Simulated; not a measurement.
# Ba2Zn2S2O2, a composed functional: a self-consistent calculation at fixed positions

Program: an electronic-structure code (development build), plane waves with its own PAW datasets. The cell matches entry 4310117 of the Crystallography Open Database, at 0.978 times its volume per atom.

## Input

Lengths are in Å, energies in eV and positions fractional. Keys for the starting density, mixing and convergence are left out.

```yaml
crystal:
  lattice:
    - [3.931996, 0.0, 0.0]
    - [1.965998, -6.37854, 0.0]
    - [0.0, 0.0, -6.071326]
  atoms:
    - { symbol: Ba, position: [0.39205, 0.2159, 0.75] }
    - { symbol: Ba, position: [0.60795, 0.7841, 0.25] }
    - { symbol: Zn, position: [0.09778, 0.80444, 0.75] }
    - { symbol: Zn, position: [0.90222, 0.19556, 0.25] }
    - { symbol: S, position: [0.69394, 0.61212, 0.75] }
    - { symbol: S, position: [0.30606, 0.38788, 0.25] }
    - { symbol: O, position: [0.0, 0.0, 0.0] }
    - { symbol: O, position: [0.0, 0.0, 0.5] }
kpoints:
  mp_grid: { grid: [5, 3, 3], shift: [0.5, 0.5, 0.0] }
magnetization:
  spin_polarized: false
scf:
  occupations: { method: fermi_dirac, width: 0.0272 }
  lower_state_search: "off"
hamiltonian:
  pseudopotentials: { kind: paw }
  xc: { exchange: { rpw86: 0.79, slater: 0.21 }, correlation: lda }
basis:
  ecutwfc: 420
```

## Result

- Free energy: -21724.2729 eV per cell, -2715.5341 eV per atom (its zero depends on the PAW datasets)
- Energy extrapolated to zero smearing: -21724.2729 eV per cell
- Valence electrons: 68
- k-points at the start of the run: 16
- Spin: not polarised

Electrons near each atom are the smooth valence density's integral over a sphere (radii in Å: Ba 1.40, Zn 1.40, S 1.32, O 0.95). The spheres may overlap, only waves up to 11 Å⁻¹ are summed, and the values aren't ionic charges.

| Atom | Electrons |
|---|---|
| Ba 1 | 7.41 |
| Ba 2 | 7.41 |
| Zn 3 | 11.78 |
| Zn 4 | 11.78 |
| S 5 | 5.49 |
| S 6 | 5.49 |
| O 7 | 5.70 |
| O 8 | 5.70 |

Long-wave Fourier components of the smooth valence density, as its integral over the cell times exp(-iG·r), in electrons:

| h k l | d, Å | Re | Im |
|---|---|---|---|
| 0 1 0 | 6.378 | 14.2 | 0.00 |
| 0 1 1 | 4.398 | -12.9 | 0.00 |
| 0 1 -1 | 4.398 | 12.9 | 0.00 |
| 1 0 0 | 3.758 | 15.4 | 0.00 |
| 1 1 0 | 3.758 | 15.4 | 0.00 |
| 1 0 1 | 3.195 | 9.14 | 0.00 |
| 1 0 -1 | 3.195 | -9.14 | 0.00 |
| 1 1 1 | 3.195 | -9.14 | 0.00 |
| 1 1 -1 | 3.195 | 9.14 | 0.00 |
| 0 2 0 | 3.189 | -9.97 | 0.00 |
| 0 0 2 | 3.036 | -20.2 | 0.00 |
| 1 2 0 | 2.887 | 11.9 | 0.00 |
| 1 -1 0 | 2.887 | 11.9 | 0.00 |
| 0 2 1 | 2.823 | -2.83 | 0.00 |

This state isn't known to be the ground state.
